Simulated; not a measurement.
# Cu2Al2S4, r2SCAN +U: a self-consistent calculation at fixed positions

Program: an electronic-structure code (development build), plane waves with its own PAW datasets. The cell matches entry 9009930 of the Crystallography Open Database, at 1.030 times its volume per atom.

## Input

Lengths are in Å, energies in eV and positions fractional. Keys for the starting density, mixing and convergence are left out.

```yaml
crystal:
  lattice:
    - [-2.6931679, 2.6931679, 5.27363237]
    - [2.6931679, -2.6931679, 5.27363237]
    - [2.6931679, 2.6931679, -5.27363237]
  atoms:
    - { symbol: Cu, position: [0.0, 0.0, 0.0] }
    - { symbol: Cu, position: [0.75, 0.25, 0.5] }
    - { symbol: Al, position: [0.5, 0.5, 0.0] }
    - { symbol: Al, position: [0.25, 0.75, 0.5] }
    - { symbol: S, position: [0.375, 0.393, 0.518] }
    - { symbol: S, position: [0.607, 0.125, 0.982] }
    - { symbol: S, position: [0.875, 0.857, 0.482] }
    - { symbol: S, position: [0.143, 0.625, 0.018] }
kpoints:
  mp_grid: { grid: [4, 4, 5], shift: [0.0, 0.0, 0.5] }
magnetization:
  spin_polarized: true
scf:
  occupations: { method: fermi_dirac }
hamiltonian:
  pseudopotentials: { kind: paw }
  xc: r2scan
  hubbard:
    projectors: all-electron-ortho-atomic
    sites: [{ species: Cu, l: d, u_eff: 2.05 }]
basis:
  ecutwfc: 500
```

## Result

- Free energy: -17973.9433 eV per cell, -2246.7429 eV per atom (its zero depends on the PAW datasets)
- Energy extrapolated to zero smearing: -17973.9433 eV per cell
- Valence electrons: 68
- k-points at the start of the run: 27
- Spin: collinear, with every site's spin moment under 0.01 μB

Electrons near each atom are the smooth valence density's integral over a sphere (radii in Å: Cu 1.40, Al 1.40, S 1.32). The spheres may overlap, only waves up to 11 Å⁻¹ are summed, and the values aren't ionic charges.

| Atom | Electrons |
|---|---|
| Cu 1 | 18.60 |
| Cu 2 | 18.60 |
| Al 3 | 2.47 |
| Al 4 | 2.47 |
| S 5 | 5.55 |
| S 6 | 5.55 |
| S 7 | 5.55 |
| S 8 | 5.55 |

Long-wave Fourier components of the smooth valence density, as its integral over the cell times exp(-iG·r), in electrons:

| h k l | d, Å | Re | Im |
|---|---|---|---|
| 0 1 0 | 4.797 | 14.8 | -14.8 |
| 0 1 -1 | 4.797 | 14.8 | 14.8 |
| 1 0 0 | 4.797 | 14.8 | 14.8 |
| 1 0 -1 | 4.797 | 14.8 | -14.8 |
| 0 2 -1 | 3.088 | 30.6 | -11.1 |
| 1 1 0 | 3.088 | 30.6 | 11.1 |
| 1 1 -2 | 3.088 | 30.6 | 11.1 |
| 2 0 -1 | 3.088 | 30.6 | -11.1 |
| 1 2 -2 | 2.944 | 14.6 | -14.6 |
| 1 2 -1 | 2.944 | 14.6 | 14.6 |
| 2 1 -2 | 2.944 | 14.6 | 14.6 |
| 2 1 -1 | 2.944 | 14.6 | -14.6 |
| 1 -1 1 | 2.693 | 19.9 | 0.00 |
| 1 -1 -1 | 2.693 | 19.9 | 0.00 |

This state isn't known to be the ground state.
